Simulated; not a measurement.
# Li4Ag2Sn2, a composed functional: a self-consistent calculation at fixed positions

Program: an electronic-structure code (development build), plane waves with its own PAW datasets. The cell is disordered. It was generated, and needn't be a real material.

## Input

Lengths are in Å, energies in eV and positions fractional. Keys for the starting density, mixing and convergence are left out.

```yaml
crystal:
  lattice:
    - [4.844467, 0.23826, 0.04454]
    - [-0.702146, 5.687468, -0.493194]
    - [0.452773, 1.332961, 5.212411]
  atoms:
    - { symbol: Li, position: [0.880626, 0.735436, 0.580983] }
    - { symbol: Li, position: [0.008192, 0.819142, 0.0159] }
    - { symbol: Ag, position: [0.30403, 0.08937, 0.280984] }
    - { symbol: Ag, position: [0.840074, 0.379532, 0.264013] }
    - { symbol: Li, position: [0.998905, 0.231468, 0.722073] }
    - { symbol: Li, position: [0.45141, 0.574088, 0.916864] }
    - { symbol: Sn, position: [0.477742, 0.037365, 0.757368] }
    - { symbol: Sn, position: [0.349154, 0.559321, 0.422066] }
kpoints:
  mp_grid: { grid: [4, 3, 4], shift: [0.5, 0.5, 0.5] }
magnetization:
  spin_polarized: false
scf:
  occupations: { method: gaussian, width: 0.0119 }
  lower_state_search: "off"
hamiltonian:
  pseudopotentials: { kind: paw }
  xc: { exchange: { rpbe: 0.9, b88: 0.1 }, correlation: lda }
basis:
  ecutwfc: 420
```

## Result

- Free energy: -28320.1388 eV per cell, -3540.0174 eV per atom (its zero depends on the PAW datasets)
- Energy extrapolated to zero smearing: -28320.1385 eV per cell
- Valence electrons: 78
- k-points at the start of the run: 24
- Spin: not polarised

Electrons near each atom are the smooth valence density's integral over a sphere (radii in Å: Li 1.40, Ag 1.40, Sn 1.40). The spheres may overlap, only waves up to 11 Å⁻¹ are summed, and the values aren't ionic charges.

| Atom | Electrons |
|---|---|
| Li 1 | 2.71 |
| Li 2 | 2.73 |
| Ag 3 | 18.12 |
| Ag 4 | 18.10 |
| Li 5 | 2.87 |
| Li 6 | 2.78 |
| Sn 7 | 12.36 |
| Sn 8 | 12.38 |

Long-wave Fourier components of the smooth valence density, as the integral over the cell of the density times exp(-iG·r), in electrons:

| h k l | d, Å | Re | Im |
|---|---|---|---|
| 0 1 0 | 5.662 | 1.38 | -15.5 |
| 0 0 1 | 5.300 | -12.3 | -21.9 |
| 1 0 0 | 4.804 | -9.99 | -11.4 |
| 0 1 1 | 4.221 | -6.60 | 12.5 |
| 1 -1 0 | 3.840 | -13.9 | -11.9 |
| 1 0 1 | 3.788 | -0.55 | -1.81 |
| 0 1 -1 | 3.593 | 18.7 | -10.6 |
| 1 1 0 | 3.508 | -8.04 | -15.8 |
| 1 0 -1 | 3.368 | 6.80 | 13.8 |
| 1 1 1 | 3.212 | -19.4 | -4.67 |
| 1 -1 -1 | 3.132 | 9.94 | -6.60 |
| 1 -1 1 | 3.088 | -11.5 | -1.98 |
| 0 2 0 | 2.831 | 15.1 | -8.46 |
| 1 1 -1 | 2.704 | 15.1 | 2.57 |

This state isn't known to be the ground state.
